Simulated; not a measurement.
# IrMn3N, r2SCAN0: a self-consistent calculation at fixed positions

Program: an electronic-structure code (development build), plane waves with its own PAW datasets. The cell matches entry 1009040 of the Crystallography Open Database, at 1.018 times its volume per atom.

## Input

Lengths are in Å, energies in eV and positions fractional. Keys for the starting density, mixing and convergence are left out.

```yaml
crystal:
  lattice:
    - [3.936888, 0.0, 0.0]
    - [0.0, 3.936888, 0.0]
    - [0.0, 0.0, 3.936888]
  atoms:
    - { symbol: Ir, position: [0.0, 0.0, 0.0] }
    - { symbol: Mn, position: [0.0, 0.5, 0.5] }
    - { symbol: Mn, position: [0.5, 0.0, 0.5] }
    - { symbol: Mn, position: [0.5, 0.5, 0.0] }
    - { symbol: "N", position: [0.5, 0.5, 0.5] }
kpoints:
  mp_grid: { grid: [3, 3, 3], shift: [0, 0, 0] }
magnetization:
  spin_polarized: false
scf:
  occupations: { method: fermi_dirac }
hamiltonian:
  pseudopotentials: { kind: paw }
  xc: r2scan0
basis:
  ecutwfc: 500
```

## Result

The hybrid ran on the mesh above. Its free energy and density were then corrected to a 5×5×5 mesh, by adding the change that an r2SCAN run showed between the two meshes.

- Free energy: -24028.2334 eV per cell, -4805.6467 eV per atom (its zero depends on the PAW datasets)
- Valence electrons: 67
- k-points at the start of the run: 4
- Spin: not polarised

Electrons near each atom are the smooth valence density's integral over a sphere (radii in Å: Ir 1.40, Mn 1.40, N 1.02). The spheres may overlap, only waves up to 11 Å⁻¹ are summed, and the values aren't ionic charges.

| Atom | Electrons |
|---|---|
| Ir 1 | 15.94 |
| Mn 2 | 14.88 |
| Mn 3 | 14.88 |
| Mn 4 | 14.88 |
| N 5 | 5.10 |

Long-wave Fourier components of the smooth valence density, as its integral over the cell times exp(-iG·r), in electrons:

| h k l | d, Å | Re | Im |
|---|---|---|---|
| 0 0 1 | 3.937 | -3.36 | 0.00 |
| 0 1 0 | 3.937 | -3.36 | 0.00 |
| 1 0 0 | 3.937 | -3.36 | 0.00 |
| 0 1 1 | 2.784 | 2.37 | 0.00 |
| 0 1 -1 | 2.784 | 2.37 | 0.00 |
| 1 0 1 | 2.784 | 2.37 | 0.00 |
| 1 0 -1 | 2.784 | 2.37 | 0.00 |
| 1 1 0 | 2.784 | 2.37 | 0.00 |
| 1 -1 0 | 2.784 | 2.37 | 0.00 |
| 1 1 1 | 2.273 | 29.7 | 0.00 |
| 1 1 -1 | 2.273 | 29.7 | 0.00 |
| 1 -1 1 | 2.273 | 29.7 | 0.00 |
| 1 -1 -1 | 2.273 | 29.7 | 0.00 |
| 0 0 2 | 1.968 | 29.5 | 0.00 |

This state isn't known to be the ground state.
